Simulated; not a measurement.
# V2Na2F4O4, r2SCAN: a self-consistent calculation at fixed positions

Program: an electronic-structure code (development build), plane waves with its own PAW datasets. The cell is strained, with displaced atoms. It was generated, and needn't be a real material.

## Input

Lengths are in Å, energies in eV and positions fractional. Keys for the starting density, mixing and convergence are left out.

```yaml
crystal:
  lattice:
    - [6.3124282, -0.03254429, -0.02511323]
    - [-0.01852301, 3.55383807, -0.01118287]
    - [-2.50914125, -0.00801195, 6.70941323]
  atoms:
    - { symbol: V, position: [0.37930519, 0.25345927, 0.29139557] }
    - { symbol: V, position: [0.63492524, 0.75602781, 0.72282338] }
    - { symbol: Na, position: [0.1287427, 0.2605207, 0.70002844] }
    - { symbol: Na, position: [0.86801817, 0.75293076, 0.29429243] }
    - { symbol: F, position: [0.1259106, 0.2476694, 0.38640473] }
    - { symbol: F, position: [0.89462943, 0.75240324, 0.61656053] }
    - { symbol: F, position: [0.63879259, 0.24863578, 0.26737357] }
    - { symbol: F, position: [0.36846322, 0.75423841, 0.74659303] }
    - { symbol: O, position: [0.59996343, 0.26155438, 0.64326083] }
    - { symbol: O, position: [0.39924414, 0.76233477, 0.34504256] }
    - { symbol: O, position: [0.21807224, 0.262168, 0.0677874] }
    - { symbol: O, position: [0.77406901, 0.78091696, 0.93594061] }
kpoints:
  mp_grid: { grid: [3, 5, 3], shift: [0.5, 0.5, 0.5] }
magnetization:
  spin_polarized: false
scf:
  occupations: { method: fermi_dirac }
  lower_state_search: "off"
hamiltonian:
  pseudopotentials: { kind: paw }
  xc: r2scan
basis:
  ecutwfc: 500
```

## Result

- Free energy: -14335.6219 eV per cell, -1194.6352 eV per atom (its zero depends on the PAW datasets)
- Energy extrapolated to zero smearing: -14335.6219 eV per cell
- Valence electrons: 96
- k-points at the start of the run: 23
- Spin: not polarised

Electrons near each atom are the smooth valence density's integral over a sphere (radii in Å: V 1.40, Na 1.40, F 0.96, O 0.95). The spheres may overlap, only waves up to 11 Å⁻¹ are summed, and the values aren't ionic charges.

| Atom | Electrons |
|---|---|
| V 1 | 15.00 |
| V 2 | 15.03 |
| Na 3 | 8.42 |
| Na 4 | 8.39 |
| F 5 | 6.77 |
| F 6 | 6.75 |
| F 7 | 6.83 |
| F 8 | 6.80 |
| O 9 | 5.76 |
| O 10 | 5.80 |
| O 11 | 5.77 |
| O 12 | 5.95 |

Long-wave Fourier components of the smooth valence density, as its integral over the cell times exp(-iG·r), in electrons:

| h k l | d, Å | Re | Im |
|---|---|---|---|
| 0 0 1 | 6.699 | -17.0 | -0.12 |
| 1 0 0 | 5.903 | -10.3 | 0.29 |
| 1 0 -1 | 5.499 | 10.2 | -0.20 |
| 1 0 1 | 3.810 | -8.10 | 1.31 |
| 0 1 0 | 3.554 | 0.79 | -0.08 |
| 1 0 -2 | 3.492 | 10.9 | 1.81 |
| 0 0 2 | 3.350 | -33.6 | 1.59 |
| 0 1 -1 | 3.148 | 18.7 | 1.79 |
| 2 0 -1 | 3.143 | -26.7 | -0.24 |
| 0 1 1 | 3.131 | -17.7 | 1.71 |
| 1 -1 0 | 3.061 | 23.8 | 0.98 |
| 1 1 0 | 3.029 | -24.2 | 1.95 |
| 1 -1 -1 | 2.993 | 16.2 | 2.48 |
| 1 1 -1 | 2.977 | -15.2 | 0.24 |

This state isn't known to be the ground state.
